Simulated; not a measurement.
# Be2K2F8Pb, a composed functional: a self-consistent calculation at fixed positions

Program: an electronic-structure code (development build), plane waves with its own PAW datasets. The cell is strained, with displaced atoms. It was generated, and needn't be a real material.

## Input

Lengths are in Å, energies in eV and positions fractional. Keys for the starting density, mixing and convergence are left out.

```yaml
crystal:
  lattice:
    - [5.4948, -0.004084, -0.013114]
    - [-2.750937, 4.727339, 0.008522]
    - [-2.765007, 1.57998, 6.76511]
  atoms:
    - { symbol: Be, position: [0.401442, 0.581099, 0.21937] }
    - { symbol: Be, position: [0.596422, 0.390067, 0.779962] }
    - { symbol: K, position: [0.210198, 0.802022, 0.607573] }
    - { symbol: K, position: [0.803262, 0.218462, 0.372097] }
    - { symbol: F, position: [0.334021, 0.666778, 0.994943] }
    - { symbol: F, position: [0.678447, 0.327451, 0.024579] }
    - { symbol: Pb, position: [0.005164, 4.3e-05, 0.010885] }
    - { symbol: F, position: [0.255275, 0.726961, 0.29086] }
    - { symbol: F, position: [0.297258, 0.250262, 0.294378] }
    - { symbol: F, position: [0.732922, 0.733514, 0.281544] }
    - { symbol: F, position: [0.750112, 0.302745, 0.704393] }
    - { symbol: F, position: [0.25659, 0.271358, 0.694047] }
    - { symbol: F, position: [0.719001, 0.726572, 0.713442] }
kpoints:
  mp_grid: { grid: [4, 4, 3], shift: [0.0, 0.0, 0.0] }
magnetization:
  spin_polarized: false
scf:
  occupations: { method: methfessel_paxton, width: 0.0219 }
  lower_state_search: "off"
hamiltonian:
  pseudopotentials: { kind: paw }
  xc: { exchange: { rpw86: 0.19, slater: 0.81 }, correlation: pbe }
basis:
  ecutwfc: 420
```

## Result

- Free energy: -21090.8137 eV per cell, -1622.3703 eV per atom (its zero depends on the PAW datasets)
- Energy extrapolated to zero smearing: -21090.8137 eV per cell
- Valence electrons: 92
- k-points at the start of the run: 26
- Spin: not polarised

Electrons near each atom are the smooth valence density's integral over a sphere (radii in Å: Be 1.31, K 1.40, F 0.96, Pb 1.40). The spheres may overlap, only waves up to 11 Å⁻¹ are summed, and the values aren't ionic charges.

| Atom | Electrons |
|---|---|
| Be 1 | 5.64 |
| Be 2 | 5.57 |
| K 3 | 7.85 |
| K 4 | 7.88 |
| F 5 | 6.72 |
| F 6 | 6.68 |
| Pb 7 | 11.66 |
| F 8 | 6.69 |
| F 9 | 6.73 |
| F 10 | 6.73 |
| F 11 | 6.73 |
| F 12 | 6.70 |
| F 13 | 6.71 |

Long-wave Fourier components of the smooth valence density, as its integral over the cell times exp(-iG·r), in electrons:

| h k l | d, Å | Re | Im |
|---|---|---|---|
| 0 0 1 | 6.758 | 3.72 | -2.55 |
| 1 -1 -1 | 4.633 | 2.39 | 0.48 |
| 1 0 0 | 4.618 | 2.10 | -0.10 |
| 0 1 0 | 4.601 | 0.29 | -0.24 |
| 1 0 -1 | 4.305 | 5.39 | 1.16 |
| 1 -1 0 | 4.296 | 5.20 | -2.06 |
| 0 1 1 | 4.284 | 5.43 | -1.10 |
| 1 -1 -2 | 3.475 | -1.96 | 2.59 |
| 1 0 1 | 3.458 | -2.25 | 1.78 |
| 0 1 -1 | 3.455 | -1.53 | 2.69 |
| 0 0 2 | 3.379 | -10.5 | -3.76 |
| 1 0 -2 | 3.089 | 9.60 | -2.12 |
| 0 1 2 | 3.078 | 9.77 | 0.17 |
| 1 -1 1 | 3.078 | 9.33 | 1.67 |

This state isn't known to be the ground state.
